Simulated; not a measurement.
# CSi, r2SCAN: a self-consistent calculation at fixed positions

Program: an electronic-structure code (development build), plane waves with its own PAW datasets. The system is an isolated atom, molecule or cluster in a periodic box.

## Input

Lengths are in Å, energies in eV and positions fractional. Keys for the starting density, mixing and convergence are left out.

```yaml
crystal:
  lattice:
    - [10.932362, 0.0, 0.0]
    - [0.0, 10.932362, 0.0]
    - [0.0, 0.0, 10.932362]
  atoms:
    - { symbol: C, position: [0.5, 0.5, 0.419693326], spin: 2.0 }
    - { symbol: Si, position: [0.5, 0.5, 0.580306674] }
kpoints:
  mp_grid: { grid: [1, 1, 1], shift: [0.0, 0.0, 0.0] }
magnetization:
  spin_polarized: true
scf:
  occupations: { method: fermi_dirac }
hamiltonian:
  pseudopotentials: { kind: paw }
  xc: r2scan
basis:
  ecutwfc: 500
```

## Result

- Free energy: -882.9844 eV per cell, -441.4922 eV per atom (its zero depends on the PAW datasets)
- Energy extrapolated to zero smearing: -882.9792 eV per cell
- Valence electrons: 8
- k-points at the start of the run: 1 (the crystal's symmetry wasn't imposed)
- Spin: collinear
- Total spin moment of the cell: about 2.0 μB

Electrons near each atom are the smooth valence density's integral over a sphere (radii in Å: C 1.06, Si 1.40). The spheres may overlap, only waves up to 11 Å⁻¹ are summed, and the values aren't ionic charges. The spin moments are the program's own, from other spheres that don't overlap.

| Atom | Electrons | Spin moment, μB |
|---|---|---|
| C 1 | 3.35 | 0.86 |
| Si 2 | 3.21 | 0.06 |

Long-wave Fourier components of the smooth valence density, as its integral over the cell times exp(-iG·r), in electrons:

| h k l | d, Å | Re | Im |
|---|---|---|---|
| 0 0 1 | 10.932 | -6.52 | -0.27 |
| 0 1 0 | 10.932 | -7.42 | 0.00 |
| 1 0 0 | 10.932 | -7.42 | 0.00 |
| 0 1 1 | 7.730 | 6.05 | 0.32 |
| 0 1 -1 | 7.730 | 6.05 | -0.32 |
| 1 0 1 | 7.730 | 6.05 | 0.32 |
| 1 0 -1 | 7.730 | 6.05 | -0.32 |
| 1 1 0 | 7.730 | 6.80 | 0.00 |
| 1 -1 0 | 7.730 | 6.99 | 0.00 |
| 1 1 1 | 6.312 | -5.55 | -0.37 |
| 1 1 -1 | 6.312 | -5.55 | 0.37 |
| 1 -1 1 | 6.312 | -5.71 | -0.35 |
| 1 -1 -1 | 6.312 | -5.71 | 0.35 |
| 0 0 2 | 5.466 | 3.26 | 0.81 |

This state isn't known to be the ground state.
